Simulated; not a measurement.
# Pd6Pb4As2, a composed functional: a self-consistent calculation at fixed positions

Program: an electronic-structure code (development build), plane waves with its own PAW datasets. The cell is disordered. It was generated, and needn't be a real material.

## Input

Lengths are in Å, energies in eV and positions fractional. Keys for the starting density, mixing and convergence are left out.

```yaml
crystal:
  lattice:
    - [6.924223, -0.920324, -0.376037]
    - [1.332827, 6.792709, -0.592539]
    - [-0.247729, 1.117746, 5.462896]
  atoms:
    - { symbol: Pd, position: [0.303082, 0.376757, 0.742373] }
    - { symbol: Pd, position: [0.031531, 0.166312, 0.364346] }
    - { symbol: Pb, position: [0.052819, 0.078872, 0.878821] }
    - { symbol: Pb, position: [0.840461, 0.455914, 0.910224] }
    - { symbol: Pb, position: [0.760203, 0.842036, 0.070574] }
    - { symbol: Pb, position: [0.414656, 0.830827, 0.630403] }
    - { symbol: As, position: [0.532938, 0.2165, 0.191151] }
    - { symbol: As, position: [0.641027, 0.519327, 0.438183] }
    - { symbol: Pd, position: [0.359114, 0.804629, 0.125461] }
    - { symbol: Pd, position: [0.858298, 0.808848, 0.589705] }
    - { symbol: Pd, position: [0.080428, 0.576468, 0.31713] }
    - { symbol: Pd, position: [0.648331, 0.155322, 0.679939] }
kpoints:
  mp_grid: { grid: [3, 3, 3], shift: [0.0, 0.5, 0.0] }
magnetization:
  spin_polarized: false
scf:
  occupations: { method: fermi_dirac }
  lower_state_search: "off"
hamiltonian:
  pseudopotentials: { kind: paw }
  xc:
    exchange: { pbe: { weight: 1.0, kappa: 0.563, mu: 0.2637 } }
    correlation: pbe
basis:
  ecutwfc: 420
```

## Result

- Free energy: -99575.9291 eV per cell, -8297.9941 eV per atom (its zero depends on the PAW datasets)
- Energy extrapolated to zero smearing: -99575.8064 eV per cell
- Valence electrons: 194
- k-points at the start of the run: 14
- Spin: not polarised

Electrons near each atom are the smooth valence density's integral over a sphere (radii in Å: Pd 1.40, Pb 1.40, As 1.40). The spheres may overlap, only waves up to 11 Å⁻¹ are summed, and the values aren't ionic charges.

| Atom | Electrons |
|---|---|
| Pd 1 | 17.02 |
| Pd 2 | 17.06 |
| Pb 3 | 12.13 |
| Pb 4 | 12.08 |
| Pb 5 | 12.14 |
| Pb 6 | 12.00 |
| As 7 | 13.70 |
| As 8 | 13.89 |
| Pd 9 | 17.17 |
| Pd 10 | 17.25 |
| Pd 11 | 17.10 |
| Pd 12 | 17.26 |

Long-wave Fourier components of the smooth valence density, as its integral over the cell times exp(-iG·r), in electrons:

| h k l | d, Å | Re | Im |
|---|---|---|---|
| 1 0 0 | 6.920 | 1.63 | 12.0 |
| 0 1 0 | 6.888 | 3.43 | -0.99 |
| 0 0 1 | 5.504 | -13.6 | 1.03 |
| 1 1 0 | 5.089 | -2.16 | 5.98 |
| 1 -1 0 | 4.698 | 0.09 | 3.25 |
| 1 0 -1 | 4.611 | 3.79 | -0.64 |
| 0 1 1 | 4.558 | 20.4 | 6.56 |
| 0 1 -1 | 4.081 | -3.04 | -7.12 |
| 1 0 1 | 4.057 | -11.8 | -14.0 |
| 1 -1 -1 | 3.908 | -7.09 | -16.0 |
| 1 1 -1 | 3.760 | 11.5 | -5.55 |
| 1 1 1 | 3.713 | -13.3 | -11.1 |
| 2 0 0 | 3.460 | 6.14 | 1.03 |
| 0 2 0 | 3.444 | -18.3 | 1.31 |

This state isn't known to be the ground state.
